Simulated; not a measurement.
# TeIBiOs2Ga4, a composed functional: a self-consistent calculation at fixed positions

Program: an electronic-structure code (development build), plane waves with its own PAW datasets. The cell is a stack of two films. It was generated, and needn't be a real material.

## Input

Lengths are in Å, energies in eV and positions fractional. Keys for the starting density, mixing and convergence are left out.

```yaml
crystal:
  lattice:
    - [4.585786, -0.000534, -0.011719]
    - [-1.625204, 4.119559, 0.009483]
    - [-0.02746, 0.013891, 10.744103]
  atoms:
    - { symbol: Te, position: [0.695857, 0.996201, 0.110393] }
    - { symbol: I, position: [0.341305, 0.337815, 0.258524] }
    - { symbol: Bi, position: [0.00184, 0.659869, 0.413541] }
    - { symbol: Os, position: [0.498142, 0.009985, 0.762892] }
    - { symbol: Os, position: [0.898967, 0.596957, 0.863341] }
    - { symbol: Ga, position: [0.622661, 0.552463, 0.631065] }
    - { symbol: Ga, position: [0.387193, 0.486045, 0.901119] }
    - { symbol: Ga, position: [0.143183, 0.697753, 0.596898] }
    - { symbol: Ga, position: [0.018895, 0.15398, 0.743037] }
kpoints:
  mp_grid: { grid: [4, 5, 2], shift: [0.0, 0.5, 0.0] }
magnetization:
  spin_polarized: false
scf:
  occupations: { method: fermi_dirac, width: 0.0189 }
  lower_state_search: "off"
hamiltonian:
  pseudopotentials: { kind: paw }
  xc:
    exchange: { pbe: { weight: 1.0, kappa: 0.978, mu: 0.2373 } }
    correlation: pbe
basis:
  ecutwfc: 420
```

## Result

- Free energy: -64962.4684 eV per cell, -7218.0520 eV per atom (its zero depends on the PAW datasets)
- Energy extrapolated to zero smearing: -64962.4634 eV per cell
- Valence electrons: 132
- k-points at the start of the run: 22
- Spin: not polarised

Electrons near each atom are the smooth valence density's integral over a sphere (radii in Å: Te 1.40, I 1.40, Bi 1.40, Os 1.40, Ga 1.40). The spheres may overlap, only waves up to 11 Å⁻¹ are summed, and the values aren't ionic charges.

| Atom | Electrons |
|---|---|
| Te 1 | 13.93 |
| I 2 | 15.07 |
| Bi 3 | 13.24 |
| Os 4 | 15.08 |
| Os 5 | 14.91 |
| Ga 6 | 12.31 |
| Ga 7 | 12.53 |
| Ga 8 | 13.09 |
| Ga 9 | 12.72 |

Long-wave Fourier components of the smooth valence density, as its integral over the cell times exp(-iG·r), in electrons:

| h k l | d, Å | Re | Im |
|---|---|---|---|
| 0 0 1 | 10.744 | 0.81 | 29.8 |
| 0 0 2 | 5.372 | -25.7 | 2.10 |
| 1 0 0 | 4.266 | -1.21 | -1.71 |
| 0 1 0 | 4.119 | -16.1 | 8.06 |
| 1 0 -1 | 3.970 | -9.16 | 6.44 |
| 1 0 1 | 3.959 | -17.2 | 13.0 |
| 0 1 1 | 3.850 | 0.18 | -15.8 |
| 0 1 -1 | 3.843 | 18.1 | -9.80 |
| 1 -1 0 | 3.724 | 3.07 | -3.37 |
| 0 0 3 | 3.581 | -5.72 | 3.39 |
| 1 -1 -1 | 3.525 | 1.12 | 25.1 |
| 1 -1 1 | 3.513 | 10.6 | 10.3 |
| 1 0 -2 | 3.347 | -1.13 | -4.34 |
| 1 0 2 | 3.334 | 19.0 | 16.5 |

This state isn't known to be the ground state.
